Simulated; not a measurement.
# O8Zn4Sr4, r2SCAN: a self-consistent calculation at fixed positions

Program: an electronic-structure code (development build), plane waves with its own PAW datasets. The cell is strained, with displaced atoms. It was generated, and needn't be a real material. It carries a charge of +2 e.

## Input

Lengths are in Å, energies in eV and positions fractional. Keys for the starting density, mixing and convergence are left out.

```yaml
crystal:
  lattice:
    - [3.302179, 0.078162, -0.009582]
    - [0.136259, 5.628365, 0.011655]
    - [-0.03252, 0.022692, 11.090284]
  atoms:
    - { symbol: O, position: [0.249965, 0.262017, 0.476286] }
    - { symbol: O, position: [0.759004, 0.280329, 0.958797] }
    - { symbol: O, position: [0.747017, 0.758227, 0.526324] }
    - { symbol: O, position: [0.227884, 0.722254, 0.046999] }
    - { symbol: Zn, position: [0.193424, 0.787529, 0.628999] }
    - { symbol: Zn, position: [0.736841, 0.709503, 0.121876] }
    - { symbol: Zn, position: [0.7398, 0.210634, 0.366084] }
    - { symbol: Zn, position: [0.215519, 0.302323, 0.866312] }
    - { symbol: O, position: [0.271324, 0.043063, 0.737406] }
    - { symbol: O, position: [0.743679, 0.463777, 0.231211] }
    - { symbol: O, position: [0.770413, 0.958083, 0.247377] }
    - { symbol: O, position: [0.252136, 0.544501, 0.755947] }
    - { symbol: Sr, position: [0.202551, 0.194115, 0.133665] }
    - { symbol: Sr, position: [0.733562, 0.312978, 0.627338] }
    - { symbol: Sr, position: [0.748978, 0.83548, 0.865314] }
    - { symbol: Sr, position: [0.23533, 0.681343, 0.368857] }
kpoints:
  mp_grid: { grid: [6, 3, 2], shift: [0.5, 0.5, 0.0] }
magnetization:
  spin_polarized: false
scf:
  occupations: { method: fermi_dirac }
  lower_state_search: "off"
hamiltonian:
  pseudopotentials: { kind: paw }
  xc: r2scan
total_charge: 2
basis:
  ecutwfc: 500
```

## Result

- Free energy: -32103.8226 eV per cell, -2006.4889 eV per atom (its zero depends on the PAW datasets)
- Energy extrapolated to zero smearing: -32103.6742 eV per cell
- Valence electrons: 134
- k-points at the start of the run: 18
- Spin: not polarised

Electrons near each atom are the smooth valence density's integral over a sphere (radii in Å: O 0.95, Zn 1.40, Sr 1.40). The spheres may overlap, only waves up to 11 Å⁻¹ are summed, and the values aren't ionic charges.

| Atom | Electrons |
|---|---|
| O 1 | 5.63 |
| O 2 | 5.64 |
| O 3 | 5.63 |
| O 4 | 5.67 |
| Zn 5 | 11.94 |
| Zn 6 | 12.43 |
| Zn 7 | 11.56 |
| Zn 8 | 12.11 |
| O 9 | 5.71 |
| O 10 | 5.72 |
| O 11 | 5.69 |
| O 12 | 5.71 |
| Sr 13 | 8.18 |
| Sr 14 | 8.19 |
| Sr 15 | 8.12 |
| Sr 16 | 8.13 |

Long-wave Fourier components of the smooth valence density, as the integral over the cell of the density times exp(-iG·r), in electrons:

| h k l | d, Å | Re | Im |
|---|---|---|---|
| 0 0 1 | 11.090 | 0.17 | 0.14 |
| 0 1 0 | 5.623 | -2.86 | -0.27 |
| 0 0 2 | 5.545 | -7.00 | -2.68 |
| 0 1 1 | 5.024 | -1.49 | 0.64 |
| 0 1 -1 | 5.007 | -3.07 | -0.24 |
| 0 1 2 | 3.957 | 19.8 | 1.02 |
| 0 1 -2 | 3.940 | -24.4 | 1.19 |
| 0 0 3 | 3.697 | -3.38 | -0.92 |
| 1 0 0 | 3.299 | 5.67 | 0.95 |
| 1 0 -1 | 3.167 | -23.5 | -0.05 |
| 1 0 1 | 3.157 | 25.6 | 2.76 |
| 0 1 3 | 3.095 | 6.03 | 1.77 |
| 0 1 -3 | 3.083 | -1.47 | -0.43 |
| 1 1 0 | 2.907 | 0.61 | 3.26 |

This state isn't known to be the ground state.
